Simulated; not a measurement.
# O3CaHf, r2SCAN: a self-consistent calculation at fixed positions

Program: an electronic-structure code (development build), plane waves with its own PAW datasets. The cell is a known structure type with other elements put in, then strained and with its atoms displaced. It was generated, and needn't be a real material.

## Input

Lengths are in Å, energies in eV and positions fractional. Keys for the starting density, mixing and convergence are left out.

```yaml
crystal:
  lattice:
    - [4.067361, -0.027798, 0.022032]
    - [-0.027798, 3.903579, 0.059307]
    - [0.022032, 0.059307, 4.007397]
  atoms:
    - { symbol: O, position: [0.49308, 0.98487, 0.994819] }
    - { symbol: O, position: [0.009608, 0.50864, 0.004189] }
    - { symbol: O, position: [0.008286, 0.014514, 0.485975] }
    - { symbol: Ca, position: [0.501535, 0.506647, 0.487869] }
    - { symbol: Hf, position: [0.013977, 0.004475, 0.002794] }
kpoints:
  mp_grid: { grid: [5, 5, 5], shift: [0.5, 0.5, 0.0] }
magnetization:
  spin_polarized: false
scf:
  occupations: { method: cold, width: 0.0107 }
  lower_state_search: "off"
hamiltonian:
  pseudopotentials: { kind: paw }
  xc: r2scan
basis:
  ecutwfc: 500
```

## Result

- Free energy: -19269.6649 eV per cell, -3853.9330 eV per atom (its zero depends on the PAW datasets)
- Energy extrapolated to zero smearing: -19269.6649 eV per cell
- Valence electrons: 54
- k-points at the start of the run: 63
- Spin: not polarised

Electrons near each atom are the smooth valence density's integral over a sphere (radii in Å: O 0.95, Ca 1.40, Hf 1.40). The spheres may overlap, only waves up to 11 Å⁻¹ are summed, and the values aren't ionic charges.

| Atom | Electrons |
|---|---|
| O 1 | 5.83 |
| O 2 | 5.89 |
| O 3 | 5.85 |
| Ca 4 | 8.27 |
| Hf 5 | 25.08 |

Long-wave Fourier components of the smooth valence density, as the integral over the cell of the density times exp(-iG·r), in electrons:

| h k l | d, Å | Re | Im |
|---|---|---|---|
| 1 0 0 | 4.067 | 18.7 | -2.55 |
| 0 0 1 | 4.006 | 18.7 | -1.31 |
| 0 1 0 | 3.902 | 18.5 | 0.03 |
| 1 0 1 | 2.870 | 17.7 | -2.31 |
| 0 1 1 | 2.838 | 17.6 | 0.35 |
| 1 0 -1 | 2.838 | 17.6 | -1.21 |
| 1 -1 0 | 2.836 | 17.6 | -0.40 |
| 1 1 0 | 2.796 | 17.4 | -2.93 |
| 0 1 -1 | 2.754 | 17.3 | 0.38 |
| 1 -1 -1 | 2.330 | -1.17 | 0.01 |
| 1 1 1 | 2.325 | -1.20 | -1.92 |
| 1 -1 1 | 2.299 | -1.10 | -1.84 |
| 1 1 -1 | 2.262 | -0.94 | -0.07 |
| 2 0 0 | 2.033 | 25.4 | -2.67 |

This state isn't known to be the ground state.
